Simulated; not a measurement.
# Y4S3, PBE: a self-consistent calculation at fixed positions

Program: an electronic-structure code (development build), plane waves with its own PAW datasets. The cell is a crystal's, with a point defect. It was generated, and needn't be a real material.

## Input

Lengths are in Å, energies in eV and positions fractional. Keys for the starting density, mixing and convergence are left out.

```yaml
crystal:
  lattice:
    - [-2.757056, 0.053274, 2.920705]
    - [2.84718, -5.705509, 2.904281]
    - [2.542664, 5.507541, 2.81286]
  atoms:
    - { symbol: "Y", position: [0.985978, 0.215941, 0.723768] }
    - { symbol: "Y", position: [0.037775, 0.768126, 0.256461] }
    - { symbol: "Y", position: [0.535276, 0.272453, 0.258175] }
    - { symbol: "Y", position: [0.551417, 0.75741, 0.703739] }
    - { symbol: S, position: [0.040041, 0.031697, 0.009062] }
    - { symbol: S, position: [0.962414, 0.499959, 0.480478] }
    - { symbol: S, position: [0.505317, 0.014608, 0.471794] }
kpoints:
  mp_grid: { grid: [5, 3, 3], shift: [0.0, 0.0, 0.0] }
magnetization:
  spin_polarized: false
scf:
  occupations: { method: fermi_dirac }
  lower_state_search: "off"
hamiltonian:
  pseudopotentials: { kind: paw }
  xc: pbe
basis:
  ecutwfc: 420
```

## Result

- Free energy: -18111.9088 eV per cell, -2587.4155 eV per atom (its zero depends on the PAW datasets)
- Energy extrapolated to zero smearing: -18111.8564 eV per cell
- Valence electrons: 62
- k-points at the start of the run: 23
- Spin: not polarised

Electrons near each atom are the smooth valence density's integral over a sphere (radii in Å: Y 1.40, S 1.32). The spheres may overlap, only waves up to 11 Å⁻¹ are summed, and the values aren't ionic charges.

| Atom | Electrons |
|---|---|
| Y 1 | 8.91 |
| Y 2 | 8.88 |
| Y 3 | 8.97 |
| Y 4 | 8.94 |
| S 5 | 5.43 |
| S 6 | 5.56 |
| S 7 | 5.56 |

Long-wave Fourier components of the smooth valence density, as its integral over the cell times exp(-iG·r), in electrons:

| h k l | d, Å | Re | Im |
|---|---|---|---|
| 0 1 0 | 6.581 | 7.01 | -1.24 |
| 0 0 1 | 6.271 | -9.71 | -2.26 |
| 0 1 -1 | 5.599 | 4.25 | -3.40 |
| 1 0 0 | 4.008 | 3.83 | 2.84 |
| 0 1 1 | 3.918 | 3.26 | 0.28 |
| 1 0 1 | 3.479 | 1.50 | -1.89 |
| 1 1 0 | 3.474 | 0.52 | -1.92 |
| 0 2 -1 | 3.439 | -4.92 | -0.01 |
| 1 -1 0 | 3.375 | -1.68 | -1.35 |
| 1 -1 1 | 3.305 | -14.1 | 2.97 |
| 0 1 -2 | 3.305 | 0.04 | 0.33 |
| 0 2 0 | 3.291 | -13.2 | -0.73 |
| 1 0 -1 | 3.284 | 5.84 | -2.72 |
| 1 1 -1 | 3.216 | -12.2 | 4.46 |

This state isn't known to be the ground state.
